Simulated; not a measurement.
# In2ZnBi4, r2SCAN: a self-consistent calculation at fixed positions

Program: an electronic-structure code (development build), plane waves with its own PAW datasets. The cell is a known structure type with other elements put in, at an estimated volume. It was generated, and needn't be a real material.

## Input

Lengths are in Å, energies in eV and positions fractional. Keys for the starting density, mixing and convergence are left out.

```yaml
crystal:
  lattice:
    - [0.0, 6.088419, 0.0]
    - [6.088419, 0.0, 0.0]
    - [3.044209, 3.044209, -6.08643]
  atoms:
    - { symbol: In, position: [0.5, 0.5, 0.0] }
    - { symbol: In, position: [0.75, 0.25, 0.5] }
    - { symbol: Zn, position: [0.0, 0.0, 0.0] }
    - { symbol: Bi, position: [0.375, 0.375, 0.75] }
    - { symbol: Bi, position: [0.625, 0.125, 0.25] }
    - { symbol: Bi, position: [0.875, 0.875, 0.75] }
    - { symbol: Bi, position: [0.125, 0.625, 0.25] }
kpoints:
  mp_grid: { grid: [4, 4, 3], shift: [0.0, 0.0, 0.0] }
magnetization:
  spin_polarized: false
scf:
  occupations: { method: fermi_dirac }
  lower_state_search: "off"
hamiltonian:
  pseudopotentials: { kind: paw }
  xc: r2scan
basis:
  ecutwfc: 500
```

## Result

- Free energy: -64189.8238 eV per cell, -9169.9748 eV per atom (its zero depends on the PAW datasets)
- Energy extrapolated to zero smearing: -64189.7652 eV per cell
- Valence electrons: 98
- k-points at the start of the run: 26
- Spin: not polarised

Electrons near each atom are the smooth valence density's integral over a sphere (radii in Å: In 1.40, Zn 1.40, Bi 1.40). The spheres may overlap, only waves up to 11 Å⁻¹ are summed, and the values aren't ionic charges.

| Atom | Electrons |
|---|---|
| In 1 | 11.83 |
| In 2 | 11.82 |
| Zn 3 | 11.37 |
| Bi 4 | 13.01 |
| Bi 5 | 13.01 |
| Bi 6 | 13.01 |
| Bi 7 | 13.01 |

Long-wave Fourier components of the smooth valence density, as its integral over the cell times exp(-iG·r), in electrons:

| h k l | d, Å | Re | Im |
|---|---|---|---|
| 0 0 1 | 6.086 | 10.8 | 0.00 |
| 0 1 0 | 5.445 | -0.13 | -10.7 |
| 0 1 1 | 5.445 | -0.13 | 10.7 |
| 1 0 0 | 5.445 | -0.13 | 10.7 |
| 1 0 1 | 5.445 | -0.13 | -10.7 |
| 1 1 1 | 4.305 | 9.90 | 0.00 |
| 1 -1 0 | 4.305 | 9.89 | 0.00 |
| 1 1 0 | 3.515 | 26.3 | 36.8 |
| 1 1 2 | 3.515 | 26.3 | -36.8 |
| 1 -1 1 | 3.515 | 26.3 | 36.8 |
| 1 -1 -1 | 3.515 | 26.3 | -36.8 |
| 0 1 2 | 3.377 | 0.65 | -8.30 |
| 0 1 -1 | 3.377 | 0.65 | 8.30 |
| 1 0 2 | 3.377 | 0.65 | 8.30 |

This state isn't known to be the ground state.
